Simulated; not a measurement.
# B4Ir4Eu2, PBE: a self-consistent calculation at fixed positions

Program: an electronic-structure code (development build), plane waves with its own PAW datasets. The cell matches entry 1510674 of the Crystallography Open Database, at 1.047 times its volume per atom.

## Input

Lengths are in Å, energies in eV and positions fractional. Keys for the starting density, mixing and convergence are left out.

```yaml
crystal:
  lattice:
    - [0.0, 4.743807, 3.053543]
    - [0.0, -4.743807, 3.053543]
    - [5.418592, 0.0, -3.053543]
  atoms:
    - { symbol: B, position: [0.699, 0.801, 0.25] }
    - { symbol: B, position: [0.051, 0.449, 0.25] }
    - { symbol: B, position: [0.301, 0.199, 0.75] }
    - { symbol: B, position: [0.949, 0.551, 0.75] }
    - { symbol: Ir, position: [0.74475, 0.49475, 0.9895] }
    - { symbol: Ir, position: [0.00525, 0.75525, 0.5105] }
    - { symbol: Ir, position: [0.25525, 0.50525, 0.0105] }
    - { symbol: Ir, position: [0.99475, 0.24475, 0.4895] }
    - { symbol: Eu, position: [0.375, 0.125, 0.25] }
    - { symbol: Eu, position: [0.625, 0.875, 0.75] }
kpoints:
  mp_grid: { grid: [4, 4, 4], shift: [0.5, 0.5, 0.5] }
magnetization:
  spin_polarized: false
scf:
  occupations: { method: fermi_dirac }
  lower_state_search: "off"
hamiltonian:
  pseudopotentials: { kind: paw }
  xc: pbe
basis:
  ecutwfc: 420
```

## Result

- Free energy: -65891.7175 eV per cell, -6589.1717 eV per atom (its zero depends on the PAW datasets)
- Energy extrapolated to zero smearing: -65890.8380 eV per cell
- Valence electrons: 114
- k-points at the start of the run: 15
- Spin: not polarised

Electrons near each atom are the smooth valence density's integral over a sphere (radii in Å: B 1.15, Ir 1.40, Eu 1.40). The spheres may overlap, only waves up to 11 Å⁻¹ are summed, and the values aren't ionic charges.

| Atom | Electrons |
|---|---|
| B 1 | 3.05 |
| B 2 | 3.05 |
| B 3 | 3.05 |
| B 4 | 3.05 |
| Ir 5 | 16.30 |
| Ir 6 | 16.30 |
| Ir 7 | 16.30 |
| Ir 8 | 16.30 |
| Eu 9 | 14.71 |
| Eu 10 | 14.71 |

Long-wave Fourier components of the smooth valence density, as its integral over the cell times exp(-iG·r), in electrons:

| h k l | d, Å | Re | Im |
|---|---|---|---|
| 0 1 0 | 4.641 | -10.4 | 0.00 |
| 0 1 -1 | 4.641 | -10.4 | 0.00 |
| 1 0 0 | 4.641 | 10.4 | 0.00 |
| 1 0 -1 | 4.641 | -10.4 | 0.00 |
| 1 -1 1 | 3.569 | -14.7 | 0.00 |
| 1 -1 -1 | 3.569 | 14.7 | 0.00 |
| 0 1 1 | 2.955 | -33.2 | 0.00 |
| 0 1 -2 | 2.955 | -33.2 | 0.00 |
| 1 0 1 | 2.955 | -33.2 | 0.00 |
| 1 0 -2 | 2.955 | 33.2 | 0.00 |
| 1 -2 0 | 2.719 | -1.79 | 0.00 |
| 1 -2 1 | 2.719 | 1.79 | 0.00 |
| 2 -1 0 | 2.719 | 1.79 | 0.00 |
| 2 -1 -1 | 2.719 | 1.79 | 0.00 |

This state isn't known to be the ground state.
